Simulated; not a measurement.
# In7Nd3, r2SCAN: a self-consistent calculation at fixed positions

Program: an electronic-structure code (development build), plane waves with its own PAW datasets. The cell is a known structure type with other elements put in, then strained and with its atoms displaced. It was generated, and needn't be a real material.

## Input

Lengths are in Å, energies in eV and positions fractional. Keys for the starting density, mixing and convergence are left out.

```yaml
crystal:
  lattice:
    - [4.488041, -0.045447, -0.02184]
    - [2.379128, -13.352844, -0.192806]
    - [0.021461, -0.06012, -4.344918]
  atoms:
    - { symbol: In, position: [0.188142, 0.597532, 0.543142] }
    - { symbol: In, position: [0.795984, 0.433142, 0.457788] }
    - { symbol: In, position: [0.109028, 0.805055, 0.026891] }
    - { symbol: In, position: [0.875319, 0.188141, 0.045446] }
    - { symbol: Nd, position: [0.989965, 0.995183, 0.542524] }
    - { symbol: In, position: [0.431386, 0.181004, 0.458411] }
    - { symbol: In, position: [0.684173, 0.771376, 0.49572] }
    - { symbol: In, position: [0.537607, 0.006521, 0.002101] }
    - { symbol: Nd, position: [0.273185, 0.377666, 0.070462] }
    - { symbol: Nd, position: [0.673198, 0.645916, 0.981564] }
kpoints:
  mp_grid: { grid: [4, 2, 4], shift: [0.0, 0.5, 0.5] }
magnetization:
  spin_polarized: false
scf:
  occupations: { method: fermi_dirac }
  lower_state_search: standard
hamiltonian:
  pseudopotentials: { kind: paw }
  xc: r2scan
basis:
  ecutwfc: 500
```

## Result

- Free energy: -61311.0244 eV per cell, -6131.1024 eV per atom (its zero depends on the PAW datasets)
- Energy extrapolated to zero smearing: -61310.4640 eV per cell
- Valence electrons: 133
- k-points at the start of the run: 16
- Spin: not polarised

Electrons near each atom are the smooth valence density's integral over a sphere (radii in Å: In 1.40, Nd 1.40). The spheres may overlap, only waves up to 11 Å⁻¹ are summed, and the values aren't ionic charges.

| Atom | Electrons |
|---|---|
| In 1 | 11.57 |
| In 2 | 11.59 |
| In 3 | 11.55 |
| In 4 | 11.52 |
| Nd 5 | 11.60 |
| In 6 | 11.56 |
| In 7 | 11.70 |
| In 8 | 11.59 |
| Nd 9 | 11.56 |
| Nd 10 | 11.73 |

Long-wave Fourier components of the smooth valence density, as its integral over the cell times exp(-iG·r), in electrons:

| h k l | d, Å | Re | Im |
|---|---|---|---|
| 0 1 0 | 13.324 | 2.40 | 4.56 |
| 0 2 0 | 6.662 | -3.48 | -8.54 |
| 0 3 0 | 4.441 | 3.27 | -11.3 |
| 1 1 0 | 4.439 | -5.57 | 7.40 |
| 1 0 0 | 4.410 | 2.35 | 8.00 |
| 0 0 1 | 4.343 | -0.53 | -7.74 |
| 0 1 1 | 4.163 | -2.11 | 0.70 |
| 0 1 -1 | 4.097 | 16.1 | -3.31 |
| 1 2 0 | 4.038 | 7.21 | 5.70 |
| 1 -1 0 | 3.973 | 2.35 | -0.66 |
| 0 2 1 | 3.685 | -2.30 | 9.39 |
| 0 2 -1 | 3.594 | -13.6 | -1.66 |
| 1 3 0 | 3.467 | 3.53 | 0.76 |
| 1 -2 0 | 3.399 | -1.55 | -9.20 |

This state isn't known to be the ground state.
